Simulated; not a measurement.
# Pt4W2Zn8, PBEsol: a self-consistent calculation at fixed positions

Program: an electronic-structure code (development build), plane waves with its own PAW datasets. The cell is a slab in vacuum. It was generated, and needn't be a real material.

## Input

Lengths are in Å, energies in eV and positions fractional. Keys for the starting density, mixing and convergence are left out.

```yaml
crystal:
  lattice:
    - [3.855827, 0.0, 0.0]
    - [-0.015658, 7.221968, 0.0]
    - [0.0, 0.0, 23.58069013]
  atoms:
    - { symbol: Pt, position: [0.979656, 0.276496, 0.42005242] }
    - { symbol: Pt, position: [0.47695, 0.220036, 0.57618305] }
    - { symbol: Pt, position: [0.99775, 0.739912, 0.55222467] }
    - { symbol: Pt, position: [0.493743, 0.795586, 0.400065] }
    - { symbol: W, position: [0.975498, 0.990056, 0.63953557] }
    - { symbol: W, position: [0.521806, 0.498177, 0.48482482] }
    - { symbol: Zn, position: [0.015308, 0.859755, 0.45321989] }
    - { symbol: Zn, position: [0.491009, 0.104054, 0.44278226] }
    - { symbol: Zn, position: [0.999277, 0.150841, 0.51434776] }
    - { symbol: Zn, position: [0.556242, 0.910566, 0.53422944] }
    - { symbol: Zn, position: [0.494412, 0.363642, 0.36046443] }
    - { symbol: Zn, position: [0.977472, 0.59359, 0.38430449] }
    - { symbol: Zn, position: [0.547689, 0.672482, 0.61880464] }
    - { symbol: Zn, position: [0.951547, 0.408538, 0.58747077] }
kpoints:
  mp_grid: { grid: [5, 3, 1], shift: [0.0, 0.0, 0.0] }
magnetization:
  spin_polarized: false
scf:
  occupations: { method: fermi_dirac, width: 0.0158 }
  lower_state_search: "off"
hamiltonian:
  pseudopotentials: { kind: paw }
  xc: pbesol
efield:
  axis: 3
  dipole_correction: true
  amplitude: 0.163
basis:
  ecutwfc: 420
```

## Result

- Free energy: -96284.7835 eV per cell, -6877.4845 eV per atom (its zero depends on the PAW datasets)
- Energy extrapolated to zero smearing: -96284.7746 eV per cell
- Valence electrons: 196
- k-points at the start of the run: 8
- Spin: not polarised

Electrons near each atom are the smooth valence density's integral over a sphere (radii in Å: Pt 1.40, W 1.40, Zn 1.40). The spheres may overlap, only waves up to 11 Å⁻¹ are summed, and the values aren't ionic charges.

| Atom | Electrons |
|---|---|
| Pt 1 | 17.35 |
| Pt 2 | 17.24 |
| Pt 3 | 17.42 |
| Pt 4 | 17.21 |
| W 5 | 11.91 |
| W 6 | 11.95 |
| Zn 7 | 11.99 |
| Zn 8 | 12.03 |
| Zn 9 | 11.93 |
| Zn 10 | 12.15 |
| Zn 11 | 11.36 |
| Zn 12 | 11.70 |
| Zn 13 | 11.33 |
| Zn 14 | 11.72 |

Long-wave Fourier components of the smooth valence density, as its integral over the cell times exp(-iG·r), in electrons:

| h k l | d, Å | Re | Im |
|---|---|---|---|
| 0 0 1 | 23.581 | -167 | -2.63 |
| 0 0 2 | 11.790 | 95.2 | 4.05 |
| 0 0 3 | 7.860 | -16.7 | -2.97 |
| 0 1 0 | 7.222 | 4.66 | 0.75 |
| 0 1 1 | 6.905 | -9.23 | 10.7 |
| 0 1 -1 | 6.905 | -2.87 | -10.9 |
| 0 1 2 | 6.159 | 13.0 | -13.3 |
| 0 1 -2 | 6.159 | 6.43 | 10.2 |
| 0 0 4 | 5.895 | -35.5 | -1.18 |
| 0 1 3 | 5.318 | -14.4 | 4.67 |
| 0 1 -3 | 5.318 | -13.5 | 1.66 |
| 0 0 5 | 4.716 | 49.6 | 7.09 |
| 0 1 4 | 4.567 | 13.9 | 8.28 |
| 0 1 -4 | 4.567 | 17.7 | -14.8 |

This state isn't known to be the ground state.
